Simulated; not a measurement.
# Mg2O4P2, HSE06: a self-consistent calculation at fixed positions

Program: an electronic-structure code (development build), plane waves with its own PAW datasets. The cell is a known structure type with other elements put in, then strained and with its atoms displaced. It was generated, and needn't be a real material.

## Input

Lengths are in Å, energies in eV and positions fractional. Keys for the starting density, mixing and convergence are left out.

```yaml
crystal:
  lattice:
    - [-2.397328, 2.378057, 3.368679]
    - [2.364021, -2.383814, 3.349042]
    - [2.383048, 2.369534, -3.372781]
  atoms:
    - { symbol: Mg, position: [0.496493, 0.521617, 0.001676] }
    - { symbol: Mg, position: [0.244888, 0.788456, 0.515145] }
    - { symbol: O, position: [0.365436, 0.235638, 0.347962] }
    - { symbol: O, position: [0.731748, 0.119025, 0.112926] }
    - { symbol: O, position: [0.895765, 0.024843, 0.651358] }
    - { symbol: O, position: [0.983858, 0.602476, 0.879973] }
    - { symbol: P, position: [0.984519, 0.988563, 0.984963] }
    - { symbol: P, position: [0.757572, 0.230439, 0.517378] }
kpoints:
  mp_grid: { grid: [3, 3, 3], shift: [0, 0, 0] }
magnetization:
  spin_polarized: false
scf:
  occupations: { method: fermi_dirac }
hamiltonian:
  pseudopotentials: { kind: paw }
  xc: hse06
basis:
  ecutwfc: 420
```

## Result

The hybrid ran on the mesh above. Its free energy and density were then corrected to a 5×5×5 mesh, by adding the change that a PBE run showed between the two meshes.

- Free energy: -7612.3666 eV per cell, -951.5458 eV per atom (its zero depends on the PAW datasets)
- Valence electrons: 54
- k-points at the start of the run: 14
- Spin: not polarised

Electrons near each atom are the smooth valence density's integral over a sphere (radii in Å: Mg 1.40, O 0.95, P 1.39). The spheres may overlap, only waves up to 11 Å⁻¹ are summed, and the values aren't ionic charges.

| Atom | Electrons |
|---|---|
| Mg 1 | 9.32 |
| Mg 2 | 9.40 |
| O 3 | 6.09 |
| O 4 | 6.04 |
| O 5 | 6.36 |
| O 6 | 6.13 |
| P 7 | 9.13 |
| P 8 | 9.85 |

Long-wave Fourier components of the smooth valence density, as its integral over the cell times exp(-iG·r), in electrons:

| h k l | d, Å | Re | Im |
|---|---|---|---|
| 1 0 -1 | 3.895 | -0.91 | 0.04 |
| 0 1 -1 | 3.880 | -2.69 | -0.11 |
| 1 0 0 | 3.874 | -0.20 | -0.66 |
| 0 1 0 | 3.858 | 1.81 | 0.48 |
| 1 -1 0 | 3.367 | -0.38 | -0.47 |
| 1 1 -1 | 3.359 | -2.15 | -0.27 |
| 0 0 1 | 3.347 | 1.47 | 1.27 |
| 2 0 -1 | 2.385 | 14.8 | -8.65 |
| 1 1 -2 | 2.381 | 13.8 | 9.88 |
| 1 -1 1 | 2.374 | 5.84 | 1.85 |
| 1 -1 -1 | 2.373 | 7.79 | 3.14 |
| 0 2 -1 | 2.371 | 14.2 | -14.2 |
| 1 1 0 | 2.361 | 13.2 | 6.88 |
| 2 -1 -1 | 2.034 | -1.32 | -13.9 |

This state isn't known to be the ground state.
